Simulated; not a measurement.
# H4Cr2, PBE +U with spin-orbit coupling: a self-consistent calculation at fixed positions

Program: an electronic-structure code (development build), plane waves with its own PAW datasets. The cell matches entry 4124683 of the Crystallography Open Database, at 1.033 times its volume per atom.

## Input

Lengths are in Å, energies in eV and positions fractional. Keys for the starting density, mixing and convergence are left out.

```yaml
crystal:
  lattice:
    - [1.951105, 1.951105, 3.90221]
    - [-1.951105, 1.951105, 0.0]
    - [1.951105, 1.951105, 0.0]
  atoms:
    - { symbol: H, position: [0.25, 0.0, 0.25] }
    - { symbol: H, position: [0.75, 0.5, 0.25] }
    - { symbol: H, position: [0.25, 0.5, 0.75] }
    - { symbol: H, position: [0.75, 0.0, 0.75] }
    - { symbol: Cr, position: [0.0, 0.0, 0.0], spin: 3, spin_axis: [-0.44893, -0.66451, -0.5974] }
    - { symbol: Cr, position: [0.5, 0.5, 0.0], spin: 3, spin_axis: [-0.44893, -0.66451, -0.5974] }
kpoints:
  mp_grid: { grid: [5, 6, 8], shift: [0.5, 0.5, 0.0] }
magnetization:
  noncollinear: true
  spin_orbit: true
scf:
  occupations: { method: fermi_dirac, width: 0.021 }
hamiltonian:
  pseudopotentials: { kind: paw_fr }
  xc: pbe
  hubbard:
    projectors: all-electron-ortho-atomic
    sites: [{ species: Cr, l: d, u_eff: 4.45 }]
basis:
  ecutwfc: 420
```

## Result

- Free energy: -6810.2894 eV per cell, -1135.0482 eV per atom (its zero depends on the PAW datasets)
- Energy extrapolated to zero smearing: -6810.2889 eV per cell
- Valence electrons: 32
- k-points at the start of the run: 240 (the crystal's symmetry wasn't imposed)
- Spin: spinor wavefunctions
- Total spin moment of the cell: about (-0.2, -3.8, 0.1) μB

Electrons near each atom are the smooth valence density's integral over a sphere (radii in Å: H 0.66, Cr 1.40). The spheres may overlap, only waves up to 11 Å⁻¹ are summed, and the values aren't ionic charges. The spin moments are the program's own, under a smooth weight round each atom that overlaps its neighbours', so an atom can show some of a neighbour's spin and they needn't add up to the total.

| Atom | Electrons | Spin moment (x, y, z), μB |
|---|---|---|
| H 1 | 0.86 | -0.05, -0.90, 0.01 |
| H 2 | 0.86 | -0.05, -0.90, 0.01 |
| H 3 | 0.86 | -0.05, -0.90, 0.01 |
| H 4 | 0.86 | -0.05, -0.90, 0.01 |
| Cr 5 | 14.57 | -0.12, -1.73, 2.10 |
| Cr 6 | 14.57 | -0.08, -1.79, -2.06 |

Eigenvalues of the Hubbard occupation matrices (spin and orbital together):

- Cr 5 3d: 0.07 0.18 0.21 0.22 0.22 0.82 0.82 0.84 0.94 0.96
- Cr 6 3d: 0.07 0.18 0.21 0.22 0.22 0.82 0.82 0.84 0.94 0.96

Long-wave Fourier components of the smooth valence density, as its integral over the cell times exp(-iG·r), in electrons:

| h k l | d, Å | Re | Im |
|---|---|---|---|
| 0 0 1 | 2.253 | 15.1 | 0.00 |
| 1 1 0 | 2.253 | 15.1 | 0.00 |
| 1 -1 0 | 2.253 | 15.1 | 0.00 |
| 2 0 1 | 2.253 | 15.1 | 0.00 |
| 1 1 1 | 1.951 | 11.2 | 0.00 |
| 1 -1 1 | 1.951 | 11.2 | 0.00 |
| 2 0 0 | 1.951 | 11.2 | 0.00 |
| 0 2 0 | 1.380 | 8.72 | 0.00 |
| 1 1 -1 | 1.380 | 8.80 | 0.00 |
| 1 -1 -1 | 1.380 | 8.80 | 0.00 |
| 2 0 2 | 1.380 | 8.73 | 0.00 |
| 3 1 1 | 1.380 | 8.80 | 0.00 |
| 3 -1 1 | 1.380 | 8.80 | 0.00 |
| 0 2 1 | 1.177 | 5.37 | 0.00 |

This state isn't known to be the ground state.
